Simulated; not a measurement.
# SeLa2, a composed functional: a self-consistent calculation at fixed positions

Program: an electronic-structure code (development build), plane waves with its own PAW datasets. The cell is a known structure type with other elements put in, at an estimated volume. It was generated, and needn't be a real material.

## Input

Lengths are in Å, energies in eV and positions fractional. Keys for the starting density, mixing and convergence are left out.

```yaml
crystal:
  lattice:
    - [0.0, 3.749409, 3.749409]
    - [3.749409, 0.0, 3.749409]
    - [3.749409, 3.749409, 0.0]
  atoms:
    - { symbol: Se, position: [0.0, 0.0, 0.0] }
    - { symbol: La, position: [0.25, 0.25, 0.25] }
    - { symbol: La, position: [0.75, 0.75, 0.75] }
kpoints:
  mp_grid: { grid: [4, 4, 4], shift: [0.0, 0.0, 0.0] }
magnetization:
  spin_polarized: false
scf:
  occupations: { method: fermi_dirac }
  lower_state_search: "off"
hamiltonian:
  pseudopotentials: { kind: paw }
  xc: { exchange: rpw86, correlation: none }
basis:
  ecutwfc: 420
```

## Result

- Free energy: -17903.3558 eV per cell, -5967.7853 eV per atom (its zero depends on the PAW datasets)
- Energy extrapolated to zero smearing: -17903.2771 eV per cell
- Valence electrons: 38
- k-points at the start of the run: 8
- Spin: not polarised

Electrons near each atom are the smooth valence density's integral over a sphere (radii in Å: Se 1.40, La 1.40). The spheres may overlap, only waves up to 11 Å⁻¹ are summed, and the values aren't ionic charges.

| Atom | Electrons |
|---|---|
| Se 1 | 15.10 |
| La 2 | 8.24 |
| La 3 | 8.24 |

Long-wave Fourier components of the smooth valence density, as its integral over the cell times exp(-iG·r), in electrons:

| h k l | d, Å | Re | Im |
|---|---|---|---|
| 0 0 1 | 4.329 | 13.1 | 0.00 |
| 0 1 0 | 4.329 | 13.1 | 0.00 |
| 1 0 0 | 4.329 | 13.1 | 0.00 |
| 1 1 1 | 4.329 | 13.1 | 0.00 |
| 0 1 1 | 3.749 | 1.50 | 0.00 |
| 1 0 1 | 3.749 | 1.50 | 0.00 |
| 1 1 0 | 3.749 | 1.50 | 0.00 |
| 0 1 -1 | 2.651 | 16.3 | 0.00 |
| 1 0 -1 | 2.651 | 16.3 | 0.00 |
| 1 1 2 | 2.651 | 16.3 | 0.00 |
| 1 2 1 | 2.651 | 16.3 | 0.00 |
| 1 -1 0 | 2.651 | 16.3 | 0.00 |
| 2 1 1 | 2.651 | 16.3 | 0.00 |
| 0 1 2 | 2.261 | 8.67 | 0.00 |

This state isn't known to be the ground state.
